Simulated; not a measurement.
# LaFeGa3, PBE +U with spin-orbit coupling: a self-consistent calculation at fixed positions

Program: an electronic-structure code (development build), plane waves with its own PAW datasets. The cell is a known structure type with other elements put in, then strained and with its atoms displaced. It was generated, and needn't be a real material.

## Input

Lengths are in Å, energies in eV and positions fractional. Keys for the starting density, mixing and convergence are left out.

```yaml
crystal:
  lattice:
    - [0.017653, 4.199772, 0.031678]
    - [4.180172, 0.017653, -0.04825]
    - [2.157755, 2.070081, -5.114088]
  atoms:
    - { symbol: La, position: [0.180247, 0.113083, 0.686055] }
    - { symbol: Fe, position: [0.499348, 0.509421, 0.970326], spin: 4, spin_axis: [0.36423, 0.34943, -0.86327] }
    - { symbol: Ga, position: [0.891545, 0.340243, 0.223184] }
    - { symbol: Ga, position: [0.335768, 0.787729, 0.275416] }
    - { symbol: Ga, position: [0.776223, 0.728141, 0.510549] }
kpoints:
  mp_grid: { grid: [5, 5, 4], shift: [0.0, 0.0, 0.0] }
magnetization:
  noncollinear: true
  spin_orbit: true
scf:
  occupations: { method: fermi_dirac }
hamiltonian:
  pseudopotentials: { kind: paw_fr }
  xc: pbe
  hubbard:
    projectors: all-electron-ortho-atomic
    sites: [{ species: Fe, l: d, u_eff: 4.76 }]
basis:
  ecutwfc: 420
```

## Result

- Free energy: -22083.7463 eV per cell, -4416.7493 eV per atom (its zero depends on the PAW datasets)
- Energy extrapolated to zero smearing: -22083.7149 eV per cell
- Valence electrons: 66
- k-points at the start of the run: 100
- Spin: spinor wavefunctions
- Total spin moment of the cell: about (2.5, 1.1, 0.0) μB

Electrons near each atom are the smooth valence density's integral over a sphere (radii in Å: La 1.40, Fe 1.40, Ga 1.40). The spheres may overlap, only waves up to 11 Å⁻¹ are summed, and the values aren't ionic charges. The spin moments are the program's own, under a smooth weight round each atom that overlaps its neighbours', so an atom can show some of a neighbour's spin and they needn't add up to the total.

| Atom | Electrons | Spin moment (x, y, z), μB |
|---|---|---|
| La 1 | 8.34 | -0.03, -0.01, 0.00 |
| Fe 2 | 15.64 | 2.41, 1.01, -0.03 |
| Ga 3 | 12.33 | 0.01, 0.00, 0.00 |
| Ga 4 | 12.43 | -0.01, 0.00, 0.00 |
| Ga 5 | 12.59 | 0.01, 0.01, 0.00 |

Eigenvalues of the Hubbard occupation matrices (spin and orbital together):

- Fe 2 3d: 0.03 0.06 0.07 0.85 0.88 0.93 0.94 0.96 0.96 0.97

Long-wave Fourier components of the smooth valence density, as its integral over the cell times exp(-iG·r), in electrons:

| h k l | d, Å | Re | Im |
|---|---|---|---|
| 0 0 1 | 5.104 | -0.25 | -11.9 |
| 1 0 0 | 3.905 | -6.12 | 2.46 |
| 0 1 1 | 3.900 | -10.4 | -6.36 |
| 1 0 1 | 3.863 | -11.4 | -8.34 |
| 0 1 0 | 3.837 | -13.1 | 8.52 |
| 1 1 1 | 2.975 | 8.18 | -6.79 |
| 1 -1 0 | 2.949 | 6.21 | 2.02 |
| 0 1 2 | 2.669 | -15.9 | 5.98 |
| 1 0 -1 | 2.664 | -10.7 | -2.36 |
| 1 0 2 | 2.624 | -8.20 | 3.47 |
| 0 1 -1 | 2.609 | -13.3 | -11.9 |
| 1 -1 -1 | 2.584 | -5.08 | -16.9 |
| 1 1 2 | 2.577 | -7.30 | 22.0 |
| 1 1 0 | 2.564 | 8.16 | -17.1 |

This state isn't known to be the ground state.
